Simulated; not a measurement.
# Pb2Ag2Br2O2, ωPBEh: a self-consistent calculation at fixed positions

Program: an electronic-structure code (development build), plane waves with its own PAW datasets. The cell is strained, with displaced atoms. It was generated, and needn't be a real material.

## Input

Lengths are in Å, energies in eV and positions fractional. Keys for the starting density, mixing and convergence are left out.

```yaml
crystal:
  lattice:
    - [3.904101, 0.0032, 0.001847]
    - [0.0032, 4.105769, -0.040825]
    - [0.005135, -0.113523, 11.305578]
  atoms:
    - { symbol: Pb, position: [0.26193, 0.254174, 0.915825] }
    - { symbol: Pb, position: [0.779833, 0.750074, 0.107367] }
    - { symbol: Ag, position: [0.280077, 0.306433, 0.334274] }
    - { symbol: Ag, position: [0.811628, 0.777899, 0.650705] }
    - { symbol: Br, position: [0.259585, 0.258907, 0.605679] }
    - { symbol: Br, position: [0.763762, 0.768521, 0.410486] }
    - { symbol: O, position: [0.760624, 0.246149, 0.011909] }
    - { symbol: O, position: [0.207657, 0.783292, 0.991402] }
kpoints:
  mp_grid: { grid: [4, 3, 1], shift: [0, 0, 0] }
magnetization:
  spin_polarized: false
scf:
  occupations: { method: fermi_dirac }
hamiltonian:
  pseudopotentials: { kind: paw }
  xc: wpbeh
basis:
  ecutwfc: 420
```

## Result

The hybrid ran on the mesh above. Its free energy and density were then corrected to a 5×5×2 mesh, by adding the change that a PBE run showed between the two meshes.

- Free energy: -45681.3740 eV per cell, -5710.1718 eV per atom (its zero depends on the PAW datasets)
- Valence electrons: 92
- k-points at the start of the run: 7
- Spin: not polarised

Electrons near each atom are the smooth valence density's integral over a sphere (radii in Å: Pb 1.40, Ag 1.40, Br 1.40, O 0.95). The spheres may overlap, only waves up to 11 Å⁻¹ are summed, and the values aren't ionic charges.

| Atom | Electrons |
|---|---|
| Pb 1 | 12.10 |
| Pb 2 | 12.01 |
| Ag 3 | 17.80 |
| Ag 4 | 17.89 |
| Br 5 | 6.10 |
| Br 6 | 6.09 |
| O 7 | 5.72 |
| O 8 | 5.74 |

Long-wave Fourier components of the smooth valence density, as its integral over the cell times exp(-iG·r), in electrons:

| h k l | d, Å | Re | Im |
|---|---|---|---|
| 0 0 1 | 11.304 | 2.76 | -2.05 |
| 0 0 2 | 5.652 | 9.42 | -3.03 |
| 0 1 0 | 4.105 | -1.40 | 0.55 |
| 1 0 0 | 3.904 | 5.60 | -0.81 |
| 0 1 -1 | 3.884 | 10.7 | -8.59 |
| 0 1 1 | 3.834 | -7.01 | 3.38 |
| 0 0 3 | 3.768 | 36.2 | 4.39 |
| 1 0 1 | 3.691 | -7.11 | 3.55 |
| 1 0 -1 | 3.689 | 8.01 | -6.64 |
| 0 1 -2 | 3.353 | -28.9 | 6.27 |
| 0 1 2 | 3.290 | 34.0 | -5.62 |
| 1 0 2 | 3.214 | 34.3 | -7.33 |
| 1 0 -2 | 3.211 | -31.6 | 9.36 |
| 1 1 0 | 2.831 | -30.8 | 15.7 |

This state isn't known to be the ground state.
